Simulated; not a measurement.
# S4Tl3Ta, r2SCAN: a self-consistent calculation at fixed positions

Program: an electronic-structure code (development build), plane waves with its own PAW datasets. The cell is a slab in vacuum. It was generated, and needn't be a real material.

## Input

Lengths are in Å, energies in eV and positions fractional. Keys for the starting density, mixing and convergence are left out.

```yaml
crystal:
  lattice:
    - [6.934243, 0.0, 0.0]
    - [-2.454075, 6.210276, 0.0]
    - [0.0, 0.0, 17.973006]
  atoms:
    - { symbol: S, position: [0.060698, 0.051583, 0.171341] }
    - { symbol: S, position: [0.627109, 0.535396, 0.264639] }
    - { symbol: S, position: [0.899862, 0.542004, 0.061652] }
    - { symbol: S, position: [0.542789, 0.944742, 0.054784] }
    - { symbol: Tl, position: [0.44664, 0.428968, 0.043601] }
    - { symbol: Tl, position: [0.673921, 0.174158, 0.209258] }
    - { symbol: Tl, position: [0.141079, 0.61851, 0.2359] }
    - { symbol: Ta, position: [0.914834, 0.930848, 0.060935] }
kpoints:
  mp_grid: { grid: [3, 3, 1], shift: [0.5, 0.5, 0.0] }
magnetization:
  spin_polarized: false
scf:
  occupations: { method: gaussian, width: 0.032 }
  lower_state_search: "off"
hamiltonian:
  pseudopotentials: { kind: paw }
  xc: r2scan
basis:
  ecutwfc: 500
```

## Result

- Free energy: -47942.3194 eV per cell, -5992.7899 eV per atom (its zero depends on the PAW datasets)
- Energy extrapolated to zero smearing: -47942.3168 eV per cell
- Valence electrons: 76
- k-points at the start of the run: 5
- Spin: not polarised

Electrons near each atom are the smooth valence density's integral over a sphere (radii in Å: S 1.32, Tl 1.40, Ta 1.40). The spheres may overlap, only waves up to 11 Å⁻¹ are summed, and the values aren't ionic charges.

| Atom | Electrons |
|---|---|
| S 1 | 5.32 |
| S 2 | 5.03 |
| S 3 | 5.14 |
| S 4 | 5.11 |
| Tl 5 | 11.11 |
| Tl 6 | 11.15 |
| Tl 7 | 11.08 |
| Ta 8 | 10.90 |

Long-wave Fourier components of the smooth valence density, as its integral over the cell times exp(-iG·r), in electrons:

| h k l | d, Å | Re | Im |
|---|---|---|---|
| 0 0 1 | 17.973 | 41.5 | -48.4 |
| 0 0 2 | 8.986 | -3.77 | -33.3 |
| 1 0 0 | 6.449 | 0.83 | 9.52 |
| 0 1 0 | 6.210 | -3.68 | 0.14 |
| 1 0 1 | 6.070 | 5.36 | 3.07 |
| 1 0 -1 | 6.070 | -6.11 | 8.92 |
| 0 0 3 | 5.991 | 2.19 | -3.01 |
| 0 1 1 | 5.870 | 1.86 | 3.09 |
| 0 1 -1 | 5.870 | 3.35 | -3.32 |
| 1 -1 0 | 5.624 | 1.66 | -2.66 |
| 1 -1 1 | 5.367 | 8.97 | 6.93 |
| 1 -1 -1 | 5.367 | 12.7 | -8.39 |
| 1 0 2 | 5.239 | 1.22 | -2.72 |
| 1 0 -2 | 5.239 | -9.70 | 4.82 |

This state isn't known to be the ground state.
